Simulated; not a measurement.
# SmO6C3H3, LDA: a self-consistent calculation at fixed positions

Program: an electronic-structure code (development build), plane waves with its own PAW datasets. The cell is a known structure type with other elements put in, then strained and with its atoms displaced. It was generated, and needn't be a real material.

## Input

Lengths are in Å, energies in eV and positions fractional. Keys for the starting density, mixing and convergence are left out.

```yaml
crystal:
  lattice:
    - [5.26933, 3.044596, 1.294974]
    - [-5.319892, 3.095358, 1.378059]
    - [0.018681, -6.137581, 1.331182]
  atoms:
    - { symbol: Sm, position: [0.492082, 0.493341, 0.509142] }
    - { symbol: O, position: [0.357997, 0.357986, 0.760802] }
    - { symbol: O, position: [0.781784, 0.366931, 0.372093] }
    - { symbol: O, position: [0.380933, 0.773274, 0.382461] }
    - { symbol: O, position: [0.096836, 0.106962, 0.84435] }
    - { symbol: O, position: [0.828945, 0.072248, 0.077659] }
    - { symbol: O, position: [0.070247, 0.807637, 0.062462] }
    - { symbol: C, position: [0.112642, 0.102171, 0.64678] }
    - { symbol: C, position: [0.647664, 0.105072, 0.1042] }
    - { symbol: C, position: [0.096641, 0.640757, 0.090358] }
    - { symbol: H, position: [0.866884, 0.872521, 0.349277] }
    - { symbol: H, position: [0.374287, 0.89357, 0.898142] }
    - { symbol: H, position: [0.881906, 0.353595, 0.877258] }
kpoints:
  mp_grid: { grid: [5, 5, 5], shift: [0.5, 0.5, 0.5] }
magnetization:
  spin_polarized: false
scf:
  occupations: { method: fermi_dirac, width: 0.0248 }
  lower_state_search: "off"
hamiltonian:
  pseudopotentials: { kind: paw }
  xc: lda
basis:
  ecutwfc: 420
```

## Result

- Free energy: -12152.6925 eV per cell, -934.8225 eV per atom (its zero depends on the PAW datasets)
- Energy extrapolated to zero smearing: -12152.6049 eV per cell
- Valence electrons: 67
- k-points at the start of the run: 63
- Spin: not polarised

Electrons near each atom are the smooth valence density's integral over a sphere (radii in Å: Sm 1.40, O 0.95, C 1.06, H 0.66). The spheres may overlap, only waves up to 11 Å⁻¹ are summed, and the values aren't ionic charges.

| Atom | Electrons |
|---|---|
| Sm 1 | 13.54 |
| O 2 | 6.08 |
| O 3 | 6.01 |
| O 4 | 5.81 |
| O 5 | 5.92 |
| O 6 | 5.91 |
| O 7 | 6.03 |
| C 8 | 5.89 |
| C 9 | 5.80 |
| C 10 | 5.56 |
| H 11 | 0.86 |
| H 12 | 0.99 |
| H 13 | 0.90 |

Long-wave Fourier components of the smooth valence density, as its integral over the cell times exp(-iG·r), in electrons:

| h k l | d, Å | Re | Im |
|---|---|---|---|
| 0 1 -1 | 5.332 | 10.4 | 1.32 |
| 1 -1 0 | 5.294 | 10.5 | 1.00 |
| 1 0 -1 | 5.288 | 10.5 | 1.29 |
| 0 1 0 | 3.692 | -2.76 | -4.37 |
| 0 0 1 | 3.670 | -1.96 | -1.97 |
| 1 0 0 | 3.650 | -2.04 | -3.96 |
| 1 -2 1 | 3.072 | -5.82 | 1.46 |
| 1 1 -2 | 3.069 | -4.53 | 3.47 |
| 2 -1 -1 | 3.047 | -4.41 | 0.21 |
| 1 -1 -1 | 3.031 | -7.40 | -16.9 |
| 1 1 -1 | 3.023 | -7.95 | 16.1 |
| 1 -1 1 | 3.001 | -6.26 | 15.7 |
| 0 2 -2 | 2.666 | 16.4 | 2.53 |
| 2 -2 0 | 2.647 | 17.2 | 1.00 |

This state isn't known to be the ground state.
